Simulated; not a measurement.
# CdZn, PBEsol: a self-consistent calculation at fixed positions

Program: an electronic-structure code (development build), plane waves with its own PAW datasets. The cell is a known structure type with other elements put in, at an estimated volume. It was generated, and needn't be a real material.

## Input

Lengths are in Å, energies in eV and positions fractional. Keys for the starting density, mixing and convergence are left out.

```yaml
crystal:
  lattice:
    - [3.353359, 0.0, 0.0]
    - [0.0, 3.353359, 0.0]
    - [0.0, 0.0, 3.353359]
  atoms:
    - { symbol: Cd, position: [0.5, 0.5, 0.5] }
    - { symbol: Zn, position: [0.0, 0.0, 0.0] }
kpoints:
  mp_grid: { grid: [5, 5, 5], shift: [0.0, 0.0, 0.0] }
magnetization:
  spin_polarized: false
scf:
  occupations: { method: cold, width: 0.0225 }
  lower_state_search: "off"
hamiltonian:
  pseudopotentials: { kind: paw }
  xc: pbesol
basis:
  ecutwfc: 420
```

## Result

- Free energy: -11464.7429 eV per cell, -5732.3715 eV per atom (its zero depends on the PAW datasets)
- Energy extrapolated to zero smearing: -11464.7431 eV per cell
- Valence electrons: 32
- k-points at the start of the run: 10
- Spin: not polarised

Electrons near each atom are the smooth valence density's integral over a sphere (radii in Å: Cd 1.40, Zn 1.40). The spheres may overlap, only waves up to 11 Å⁻¹ are summed, and the values aren't ionic charges.

| Atom | Electrons |
|---|---|
| Cd 1 | 18.77 |
| Zn 2 | 11.12 |

Long-wave Fourier components of the smooth valence density, as its integral over the cell times exp(-iG·r), in electrons:

| h k l | d, Å | Re | Im |
|---|---|---|---|
| 0 0 1 | 3.353 | -5.49 | 0.00 |
| 0 1 0 | 3.353 | -5.49 | 0.00 |
| 1 0 0 | 3.353 | -5.49 | 0.00 |
| 0 1 1 | 2.371 | 18.3 | 0.00 |
| 0 1 -1 | 2.371 | 18.3 | 0.00 |
| 1 0 1 | 2.371 | 18.3 | 0.00 |
| 1 0 -1 | 2.371 | 18.3 | 0.00 |
| 1 1 0 | 2.371 | 18.3 | 0.00 |
| 1 -1 0 | 2.371 | 18.3 | 0.00 |
| 1 1 1 | 1.936 | -2.65 | 0.00 |
| 1 1 -1 | 1.936 | -2.65 | 0.00 |
| 1 -1 1 | 1.936 | -2.65 | 0.00 |
| 1 -1 -1 | 1.936 | -2.65 | 0.00 |
| 0 0 2 | 1.677 | 12.6 | 0.00 |

This state isn't known to be the ground state.
